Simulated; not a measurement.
# Au3Sb2K2, a composed functional: a self-consistent calculation at fixed positions

Program: an electronic-structure code (development build), plane waves with its own PAW datasets. The cell is a crystal's, with a point defect. It was generated, and needn't be a real material.

## Input

Lengths are in Å, energies in eV and positions fractional. Keys for the starting density, mixing and convergence are left out.

```yaml
crystal:
  lattice:
    - [6.28512, -0.017329, 0.03795]
    - [-3.157567, 5.435859, -0.058611]
    - [-3.103641, 1.76476, 7.364381]
  atoms:
    - { symbol: Au, position: [0.522261, 0.008194, 0.004833] }
    - { symbol: Au, position: [0.017535, 0.478126, 0.990236] }
    - { symbol: Au, position: [0.50526, 0.4812, 0.999909] }
    - { symbol: Sb, position: [0.225806, 0.719028, 0.73664] }
    - { symbol: Sb, position: [0.750424, 0.247941, 0.28869] }
    - { symbol: K, position: [0.065009, 0.897733, 0.238541] }
    - { symbol: K, position: [0.938992, 0.098065, 0.781703] }
kpoints:
  mp_grid: { grid: [4, 4, 3], shift: [0.5, 0.5, 0.5] }
magnetization:
  spin_polarized: false
scf:
  occupations: { method: fermi_dirac, width: 0.1116 }
  lower_state_search: "off"
hamiltonian:
  pseudopotentials: { kind: paw }
  xc: { exchange: rpbe, correlation: pbe }
basis:
  ecutwfc: 420
```

## Result

- Free energy: -55562.6041 eV per cell, -7937.5149 eV per atom (its zero depends on the PAW datasets)
- Energy extrapolated to zero smearing: -55562.4980 eV per cell
- Valence electrons: 105
- k-points at the start of the run: 24
- Spin: not polarised

Electrons near each atom are the smooth valence density's integral over a sphere (radii in Å: Au 1.40, Sb 1.40, K 1.40). The spheres may overlap, only waves up to 11 Å⁻¹ are summed, and the values aren't ionic charges.

| Atom | Electrons |
|---|---|
| Au 1 | 17.76 |
| Au 2 | 17.87 |
| Au 3 | 17.82 |
| Sb 4 | 13.22 |
| Sb 5 | 13.10 |
| K 6 | 7.83 |
| K 7 | 7.86 |

Long-wave Fourier components of the smooth valence density, as its integral over the cell times exp(-iG·r), in electrons:

| h k l | d, Å | Re | Im |
|---|---|---|---|
| 0 0 1 | 7.396 | 50.1 | 0.77 |
| 0 1 0 | 5.289 | -6.70 | -5.04 |
| 1 0 0 | 5.274 | -1.14 | 0.99 |
| 1 -1 -1 | 5.273 | 1.78 | 4.13 |
| 1 -1 0 | 4.927 | -32.2 | 3.42 |
| 1 0 -1 | 4.868 | -32.4 | -3.74 |
| 0 1 1 | 4.847 | -28.9 | -7.27 |
| 0 1 -1 | 3.907 | 1.21 | 0.42 |
| 1 0 1 | 3.885 | 3.70 | 2.31 |
| 1 -1 -2 | 3.854 | 3.36 | 5.65 |
| 0 0 2 | 3.698 | 10.2 | 5.44 |
| 1 -1 1 | 3.471 | -18.7 | 2.46 |
| 1 0 -2 | 3.430 | -17.3 | -1.47 |
| 0 1 2 | 3.411 | -11.4 | -6.02 |

This state isn't known to be the ground state.
